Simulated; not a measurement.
# KNi2In9, r2SCAN: a self-consistent calculation at fixed positions

Program: an electronic-structure code (development build), plane waves with its own PAW datasets. The cell is a known structure type with other elements put in, at an estimated volume. It was generated, and needn't be a real material.

## Input

Lengths are in Å, energies in eV and positions fractional. Keys for the starting density, mixing and convergence are left out.

```yaml
crystal:
  lattice:
    - [4.393351, 7.609505, 0.0]
    - [-4.393351, 7.609505, 0.0]
    - [0.0, 0.0, 4.234088]
  atoms:
    - { symbol: K, position: [0.0, 0.0, 0.0] }
    - { symbol: Ni, position: [0.3333, 0.3334, 0.0] }
    - { symbol: Ni, position: [0.6666, 0.6667, 0.0] }
    - { symbol: In, position: [0.2084, 0.20839, 0.5] }
    - { symbol: In, position: [0.79161, 0.41679, 0.5] }
    - { symbol: In, position: [0.58321, 0.2084, 0.5] }
    - { symbol: In, position: [0.7916, 0.79161, 0.5] }
    - { symbol: In, position: [0.20839, 0.58321, 0.5] }
    - { symbol: In, position: [0.41679, 0.7916, 0.5] }
    - { symbol: In, position: [0.0, 0.5, 0.0] }
    - { symbol: In, position: [0.5, 0.5, 0.0] }
    - { symbol: In, position: [0.5, 0.0, 0.0] }
kpoints:
  mp_grid: { grid: [3, 3, 4], shift: [0.0, 0.0, 0.0] }
magnetization:
  spin_polarized: false
scf:
  occupations: { method: gaussian, width: 0.1299 }
  lower_state_search: "off"
hamiltonian:
  pseudopotentials: { kind: paw }
  xc: r2scan
basis:
  ecutwfc: 500
```

## Result

- Free energy: -63741.6827 eV per cell, -5311.8069 eV per atom (its zero depends on the PAW datasets)
- Energy extrapolated to zero smearing: -63741.6638 eV per cell
- Valence electrons: 162
- k-points at the start of the run: 12
- Spin: not polarised

Electrons near each atom are the smooth valence density's integral over a sphere (radii in Å: K 1.40, Ni 1.38, In 1.40). The spheres may overlap, only waves up to 11 Å⁻¹ are summed, and the values aren't ionic charges.

| Atom | Electrons |
|---|---|
| K 1 | 7.82 |
| Ni 2 | 17.74 |
| Ni 3 | 17.74 |
| In 4 | 11.45 |
| In 5 | 11.45 |
| In 6 | 11.45 |
| In 7 | 11.45 |
| In 8 | 11.45 |
| In 9 | 11.45 |
| In 10 | 11.58 |
| In 11 | 11.57 |
| In 12 | 11.58 |

Long-wave Fourier components of the smooth valence density, as its integral over the cell times exp(-iG·r), in electrons:

| h k l | d, Å | Re | Im |
|---|---|---|---|
| 0 1 0 | 7.609 | -29.2 | 0.01 |
| 1 0 0 | 7.609 | -29.2 | -0.01 |
| 1 1 0 | 7.609 | -29.2 | 0.00 |
| 1 -1 0 | 4.393 | 20.0 | 0.02 |
| 1 2 0 | 4.393 | 20.0 | -0.01 |
| 2 1 0 | 4.393 | 20.0 | 0.01 |
| 0 0 1 | 4.234 | 8.49 | 0.00 |
| 0 2 0 | 3.805 | -4.32 | 0.01 |
| 2 0 0 | 3.805 | -4.32 | -0.01 |
| 2 2 0 | 3.805 | -4.33 | 0.00 |
| 0 1 1 | 3.700 | -11.8 | 0.00 |
| 0 1 -1 | 3.700 | -11.8 | 0.00 |
| 1 0 1 | 3.700 | -11.8 | 0.00 |
| 1 0 -1 | 3.700 | -11.8 | 0.00 |

This state isn't known to be the ground state.
